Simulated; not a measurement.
# Si2Ni2Pr, PBE: a self-consistent calculation at fixed positions

Program: an electronic-structure code (development build), plane waves with its own PAW datasets. The cell matches entry 1526935 of the Crystallography Open Database, at 0.969 times its volume per atom.

## Input

Lengths are in Å, energies in eV and positions fractional. Keys for the starting density, mixing and convergence are left out.

```yaml
crystal:
  lattice:
    - [-2.00266523, 2.00266523, 4.76344341]
    - [2.00266523, -2.00266523, 4.76344341]
    - [2.00266523, 2.00266523, -4.76344341]
  atoms:
    - { symbol: Si, position: [0.3708, 0.3708, 0.0] }
    - { symbol: Si, position: [0.6292, 0.6292, 0.0] }
    - { symbol: Ni, position: [0.25, 0.75, 0.5], spin: 2, spin_axis: [0.36137, 0.36137, -0.85955] }
    - { symbol: Ni, position: [0.75, 0.25, 0.5], spin: -2, spin_axis: [0.36137, 0.36137, -0.85955] }
    - { symbol: Pr, position: [0.0, 0.0, 0.0], spin: 2, spin_axis: [0.36137, 0.36137, -0.85955] }
kpoints:
  mp_grid: { grid: [5, 5, 6], shift: [0.0, 0.0, 0.5] }
magnetization:
  noncollinear: true
  spin_orbit: false
scf:
  occupations: { method: fermi_dirac, width: 0.0576 }
hamiltonian:
  pseudopotentials: { kind: paw }
  xc: pbe
basis:
  ecutwfc: 420
```

## Result

- Free energy: -19889.5644 eV per cell, -3977.9129 eV per atom (its zero depends on the PAW datasets)
- Energy extrapolated to zero smearing: -19889.5267 eV per cell
- Valence electrons: 57
- k-points at the start of the run: 45
- Spin: spinor wavefunctions
- Total spin moment of the cell: about (0.7, 0.7, -1.6) μB

Electrons near each atom are the smooth valence density's integral over a sphere (radii in Å: Si 1.40, Ni 1.38, Pr 1.40). The spheres may overlap, only waves up to 11 Å⁻¹ are summed, and the values aren't ionic charges. The spin moments are the program's own, under a smooth weight round each atom that overlaps its neighbours', so an atom can show some of a neighbour's spin and they needn't add up to the total.

| Atom | Electrons | Spin moment (x, y, z), μB |
|---|---|---|
| Si 1 | 3.73 | 0.00, 0.00, 0.00 |
| Si 2 | 3.73 | 0.00, 0.00, 0.00 |
| Ni 3 | 17.97 | -0.01, -0.01, 0.02 |
| Ni 4 | 17.97 | -0.01, -0.01, 0.02 |
| Pr 5 | 10.50 | 0.63, 0.63, -1.50 |

Long-wave Fourier components of the smooth valence density, as its integral over the cell times exp(-iG·r), in electrons:

| h k l | d, Å | Re | Im |
|---|---|---|---|
| 1 1 -1 | 4.763 | -23.2 | 0.00 |
| 0 1 0 | 3.692 | 4.82 | 0.00 |
| 0 1 -1 | 3.692 | 4.82 | 0.00 |
| 1 0 0 | 3.692 | 4.82 | 0.00 |
| 1 0 -1 | 3.692 | 4.82 | 0.00 |
| 0 0 1 | 2.832 | -19.6 | 0.00 |
| 1 -1 0 | 2.832 | -19.6 | 0.00 |
| 1 2 -2 | 2.488 | 4.88 | 0.00 |
| 1 2 -1 | 2.488 | 4.88 | 0.00 |
| 2 1 -2 | 2.488 | 4.88 | 0.00 |
| 2 1 -1 | 2.488 | 4.88 | 0.00 |
| 0 2 -1 | 2.434 | 28.0 | 0.00 |
| 1 1 0 | 2.434 | 28.0 | 0.00 |
| 1 1 -2 | 2.434 | 28.0 | 0.00 |

This state isn't known to be the ground state. An open f shell has many self-consistent states, and a run often ends in a higher one.
